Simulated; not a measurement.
# Cs2Zr2Zn2P6, PBEsol with spin-orbit coupling: a self-consistent calculation at fixed positions

Program: an electronic-structure code (development build), plane waves with its own PAW datasets. The cell is a known structure type with other elements put in, then strained and with its atoms displaced. It was generated, and needn't be a real material.

## Input

Lengths are in Å, energies in eV and positions fractional. Keys for the starting density, mixing and convergence are left out.

```yaml
crystal:
  lattice:
    - [3.718966, 0.04506, -0.001436]
    - [1.76804, -7.713148, 0.064897]
    - [0.003758, 0.084623, -9.990618]
  atoms:
    - { symbol: Cs, position: [0.737281, 0.515379, 0.760135] }
    - { symbol: Cs, position: [0.247903, 0.487643, 0.246406] }
    - { symbol: Zr, position: [0.003144, 0.993862, 0.998747] }
    - { symbol: Zr, position: [0.011404, 0.011872, 0.503338] }
    - { symbol: Zn, position: [0.478811, 0.068348, 0.750268] }
    - { symbol: Zn, position: [0.487365, 0.93615, 0.239796] }
    - { symbol: P, position: [0.39838, 0.233926, 0.957183] }
    - { symbol: P, position: [0.627753, 0.776506, 0.447805] }
    - { symbol: P, position: [0.609985, 0.76081, 0.037004] }
    - { symbol: P, position: [0.394389, 0.241902, 0.550851] }
    - { symbol: P, position: [0.043189, 0.892148, 0.742208] }
    - { symbol: P, position: [0.934852, 0.107533, 0.256238] }
kpoints:
  mp_grid: { grid: [5, 3, 2], shift: [0.0, 0.5, 0.0] }
magnetization:
  noncollinear: true
  spin_orbit: true
scf:
  occupations: { method: fermi_dirac, width: 0.1085 }
hamiltonian:
  pseudopotentials: { kind: paw_fr }
  xc: pbesol
total_charge: -2
basis:
  ecutwfc: 420
```

## Result

- Free energy: -30431.2501 eV per cell, -2535.9375 eV per atom (its zero depends on the PAW datasets)
- Energy extrapolated to zero smearing: -30431.1731 eV per cell
- Valence electrons: 98
- k-points at the start of the run: 16
- Spin: spinor wavefunctions, with every site's spin moment under 0.01 μB

Electrons near each atom are the smooth valence density's integral over a sphere (radii in Å: Cs 1.40, Zr 1.40, Zn 1.40, P 1.39). The spheres may overlap, only waves up to 11 Å⁻¹ are summed, and the values aren't ionic charges.

| Atom | Electrons |
|---|---|
| Cs 1 | 6.75 |
| Cs 2 | 6.74 |
| Zr 3 | 10.17 |
| Zr 4 | 10.23 |
| Zn 5 | 11.75 |
| Zn 6 | 11.76 |
| P 7 | 4.52 |
| P 8 | 4.50 |
| P 9 | 4.55 |
| P 10 | 4.55 |
| P 11 | 4.76 |
| P 12 | 4.77 |

Long-wave Fourier components of the smooth valence density, as its integral over the cell times exp(-iG·r), in electrons:

| h k l | d, Å | Re | Im |
|---|---|---|---|
| 0 0 1 | 9.989 | 1.23 | 0.46 |
| 0 1 0 | 7.733 | 35.4 | -0.56 |
| 0 1 -1 | 6.166 | -7.46 | 1.39 |
| 0 1 1 | 6.066 | 6.76 | 1.55 |
| 0 0 2 | 4.995 | -9.28 | -0.85 |
| 0 1 -2 | 4.229 | 4.23 | 1.46 |
| 0 1 2 | 4.164 | 4.02 | -1.53 |
| 0 2 0 | 3.867 | 26.8 | -0.62 |
| 1 0 0 | 3.635 | -7.36 | -1.94 |
| 0 2 -1 | 3.627 | -9.98 | 1.59 |
| 1 1 0 | 3.596 | -5.70 | -1.65 |
| 0 2 1 | 3.586 | 11.1 | 0.98 |
| 1 0 1 | 3.421 | -4.84 | 0.18 |
| 1 0 -1 | 3.411 | 2.65 | 0.49 |

This state isn't known to be the ground state.
